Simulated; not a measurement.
# Y2Mn2O6, PBE +U: a self-consistent calculation at fixed positions

Program: an electronic-structure code (development build), plane waves with its own PAW datasets. The cell is strained, with displaced atoms. It was generated, and needn't be a real material.

## Input

Lengths are in Å, energies in eV and positions fractional. Keys for the starting density, mixing and convergence are left out.

```yaml
crystal:
  lattice:
    - [1.752751, 3.064294, -0.052683]
    - [-3.536805, 0.018067, 0.082885]
    - [-0.259231, -0.040594, 11.269662]
  atoms:
    - { symbol: "Y", position: [0.984201, 0.996619, 0.988857], spin: 0.0 }
    - { symbol: "Y", position: [0.012229, 0.997811, 0.505674], spin: 0.0 }
    - { symbol: Mn, position: [0.666819, 0.329229, 0.244574], spin: 4.5 }
    - { symbol: Mn, position: [0.316037, 0.67524, 0.754929], spin: 4.5 }
    - { symbol: O, position: [0.993523, 0.99699, 0.245653], spin: 0.0 }
    - { symbol: O, position: [0.985077, 0.993788, 0.756862], spin: 0.0 }
    - { symbol: O, position: [0.675288, 0.323316, 0.090082], spin: 0.0 }
    - { symbol: O, position: [0.328305, 0.69601, 0.579925], spin: 0.0 }
    - { symbol: O, position: [0.653175, 0.330741, 0.417626], spin: 0.0 }
    - { symbol: O, position: [0.330892, 0.626418, 0.914756], spin: 0.0 }
kpoints:
  mp_grid: { grid: [6, 6, 2], shift: [0.0, 0.5, 0.0] }
magnetization:
  spin_polarized: true
scf:
  occupations: { method: methfessel_paxton, width: 0.0196 }
hamiltonian:
  pseudopotentials: { kind: paw }
  xc: pbe
  hubbard:
    projectors: all-electron-ortho-atomic
    sites: [{ species: Mn, l: d, u_eff: 4.41 }]
    double_counting: amf
basis:
  ecutwfc: 420
```

## Result

- Free energy: -18913.7605 eV per cell, -1891.3761 eV per atom (its zero depends on the PAW datasets)
- Energy extrapolated to zero smearing: -18913.7605 eV per cell
- Valence electrons: 88
- k-points at the start of the run: 36
- Spin: collinear
- Total spin moment of the cell: about 0.0 μB

Electrons near each atom are the smooth valence density's integral over a sphere (radii in Å: Y 1.40, Mn 1.40, O 0.95). The spheres may overlap, only waves up to 11 Å⁻¹ are summed, and the values aren't ionic charges. The spin moments are the program's own, from other spheres that don't overlap.

| Atom | Electrons | Spin moment, μB |
|---|---|---|
| Y 1 | 9.14 | 0.00 |
| Y 2 | 9.22 | 0.00 |
| Mn 3 | 15.15 | 0.00 |
| Mn 4 | 15.01 | 0.00 |
| O 5 | 5.66 | 0.00 |
| O 6 | 5.68 | 0.00 |
| O 7 | 5.82 | 0.03 |
| O 8 | 5.81 | 0.03 |
| O 9 | 5.77 | -0.02 |
| O 10 | 5.87 | -0.03 |

Long-wave Fourier components of the smooth valence density, as its integral over the cell times exp(-iG·r), in electrons:

| h k l | d, Å | Re | Im |
|---|---|---|---|
| 0 0 1 | 11.260 | 1.04 | 0.76 |
| 0 0 2 | 5.630 | -9.42 | 0.60 |
| 0 0 3 | 3.753 | -4.68 | 2.10 |
| 0 1 0 | 3.078 | 1.37 | 0.09 |
| 1 0 0 | 3.073 | 1.51 | 0.03 |
| 1 -1 0 | 3.050 | -1.19 | -0.52 |
| 0 1 1 | 2.997 | -27.4 | -0.29 |
| 1 -1 -1 | 2.977 | 25.6 | 2.40 |
| 1 0 -1 | 2.970 | -25.4 | -0.52 |
| 1 0 1 | 2.959 | 26.3 | 2.94 |
| 0 1 -1 | 2.941 | 24.6 | -1.52 |
| 1 -1 1 | 2.912 | -23.3 | 1.81 |
| 0 0 4 | 2.815 | 28.5 | 0.69 |
| 0 1 2 | 2.743 | 5.21 | -1.16 |

This state isn't known to be the ground state.
